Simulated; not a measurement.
# Tl2Se4Al2, a composed functional: a self-consistent calculation at fixed positions

Program: an electronic-structure code (development build), plane waves with its own PAW datasets. The cell is strained, with displaced atoms. It was generated, and needn't be a real material.

## Input

Lengths are in Å, energies in eV and positions fractional. Keys for the starting density, mixing and convergence are left out.

```yaml
crystal:
  lattice:
    - [-0.293857, -0.136444, 6.128597]
    - [3.84457, -4.145043, 2.963119]
    - [4.442343, 4.448958, -3.340882]
  atoms:
    - { symbol: Tl, position: [0.252839, 0.028099, 0.005214] }
    - { symbol: Tl, position: [0.732524, 0.992811, 0.980903] }
    - { symbol: Se, position: [0.657024, 0.506125, 0.837694] }
    - { symbol: Se, position: [0.163753, 0.154003, 0.496861] }
    - { symbol: Se, position: [0.341702, 0.507707, 0.16337] }
    - { symbol: Se, position: [0.840988, 0.826085, 0.503092] }
    - { symbol: Al, position: [0.752311, 0.5031, 0.517767] }
    - { symbol: Al, position: [0.254003, 0.498088, 0.48823] }
kpoints:
  mp_grid: { grid: [2, 2, 2], shift: [0, 0, 0] }
magnetization:
  spin_polarized: false
scf:
  occupations: { method: cold, width: 0.1307 }
hamiltonian:
  pseudopotentials: { kind: paw }
  xc: { preset: r2scan0, exx: 0.103 }
basis:
  ecutwfc: 500
```

## Result

The hybrid ran on the mesh above. Its free energy and density were then corrected to a 4×3×3 mesh, by adding the change that an r2SCAN run showed between the two meshes.

- Free energy: -45913.0875 eV per cell, -5739.1359 eV per atom (its zero depends on the PAW datasets)
- Valence electrons: 96
- k-points at the start of the run: 8
- Spin: not polarised

Electrons near each atom are the smooth valence density's integral over a sphere (radii in Å: Tl 1.40, Se 1.40, Al 1.40). The spheres may overlap, only waves up to 11 Å⁻¹ are summed, and the values aren't ionic charges.

| Atom | Electrons |
|---|---|
| Tl 1 | 11.19 |
| Tl 2 | 11.18 |
| Se 3 | 15.05 |
| Se 4 | 15.03 |
| Se 5 | 15.03 |
| Se 6 | 15.10 |
| Al 7 | 2.04 |
| Al 8 | 2.00 |

Long-wave Fourier components of the smooth valence density, as its integral over the cell times exp(-iG·r), in electrons:

| h k l | d, Å | Re | Im |
|---|---|---|---|
| 0 0 1 | 6.112 | 3.91 | 0.95 |
| 0 1 0 | 5.701 | 3.60 | 0.79 |
| 1 0 -1 | 5.135 | -1.80 | 0.29 |
| 1 1 -1 | 5.038 | -0.80 | 1.19 |
| 1 0 0 | 4.859 | -1.81 | -0.33 |
| 1 1 0 | 4.706 | -0.79 | -1.11 |
| 0 1 -1 | 4.218 | -6.06 | -2.22 |
| 0 1 1 | 4.122 | -7.02 | -0.68 |
| 1 0 -2 | 3.390 | 36.3 | 0.03 |
| 1 1 -2 | 3.387 | -35.2 | 0.26 |
| 1 -1 -1 | 3.195 | -30.9 | 1.39 |
| 1 0 1 | 3.157 | -36.9 | -0.03 |
| 1 -1 0 | 3.145 | 35.4 | -1.11 |
| 1 2 -1 | 3.125 | 28.8 | 2.11 |

This state isn't known to be the ground state.
